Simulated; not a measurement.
# P6SiYb, a composed functional: a self-consistent calculation at fixed positions

Program: an electronic-structure code (development build), plane waves with its own PAW datasets. The cell is a known structure type with other elements put in, then strained and with its atoms displaced. It was generated, and needn't be a real material.

## Input

Lengths are in Å, energies in eV and positions fractional. Keys for the starting density, mixing and convergence are left out.

```yaml
crystal:
  lattice:
    - [3.82444, 2.213719, 2.486166]
    - [-3.832044, 2.215641, 2.49615]
    - [-0.002138, -4.413411, 2.477013]
  atoms:
    - { symbol: P, position: [0.270496, 0.931366, 0.234483] }
    - { symbol: P, position: [0.231792, 0.253988, 0.924516] }
    - { symbol: P, position: [0.911057, 0.25433, 0.262187] }
    - { symbol: P, position: [0.744493, 0.092344, 0.76283] }
    - { symbol: P, position: [0.072949, 0.74476, 0.729462] }
    - { symbol: P, position: [0.766297, 0.736038, 0.081945] }
    - { symbol: Si, position: [0.990779, 0.036443, 0.004504] }
    - { symbol: Yb, position: [0.510159, 0.484239, 0.488842] }
kpoints:
  mp_grid: { grid: [4, 4, 4], shift: [0.5, 0.5, 0.0] }
magnetization:
  spin_polarized: false
scf:
  occupations: { method: fermi_dirac, width: 0.0371 }
  lower_state_search: "off"
hamiltonian:
  pseudopotentials: { kind: paw }
  xc: { exchange: rpw86, correlation: lda }
basis:
  ecutwfc: 420
```

## Result

- Free energy: -19290.9291 eV per cell, -2411.3661 eV per atom (its zero depends on the PAW datasets)
- Energy extrapolated to zero smearing: -19290.9171 eV per cell
- Valence electrons: 58
- k-points at the start of the run: 32
- Spin: not polarised

Electrons near each atom are the smooth valence density's integral over a sphere (radii in Å: P 1.39, Si 1.40, Yb 1.40). The spheres may overlap, only waves up to 11 Å⁻¹ are summed, and the values aren't ionic charges.

| Atom | Electrons |
|---|---|
| P 1 | 4.98 |
| P 2 | 5.33 |
| P 3 | 5.23 |
| P 4 | 5.24 |
| P 5 | 4.81 |
| P 6 | 4.94 |
| Si 7 | 8.12 |
| Yb 8 | 22.11 |

Long-wave Fourier components of the smooth valence density, as its integral over the cell times exp(-iG·r), in electrons:

| h k l | d, Å | Re | Im |
|---|---|---|---|
| 0 1 0 | 4.967 | -12.2 | -3.15 |
| 1 0 0 | 4.955 | -11.4 | 1.82 |
| 0 0 1 | 4.944 | -11.6 | -1.64 |
| 1 -1 0 | 3.828 | 19.9 | -2.73 |
| 0 1 -1 | 3.828 | 21.1 | -0.01 |
| 1 0 -1 | 3.826 | 20.7 | -2.73 |
| 1 1 0 | 3.256 | 18.3 | 0.00 |
| 0 1 1 | 3.251 | 18.5 | 2.18 |
| 1 0 1 | 3.245 | 18.6 | 0.38 |
| 1 1 -1 | 3.033 | -11.8 | -0.23 |
| 1 -1 -1 | 3.029 | -11.2 | 4.35 |
| 1 -1 1 | 3.025 | -11.9 | 2.01 |
| 1 1 1 | 2.486 | -19.4 | -1.74 |
| 0 2 0 | 2.483 | 11.5 | 2.04 |

This state isn't known to be the ground state.
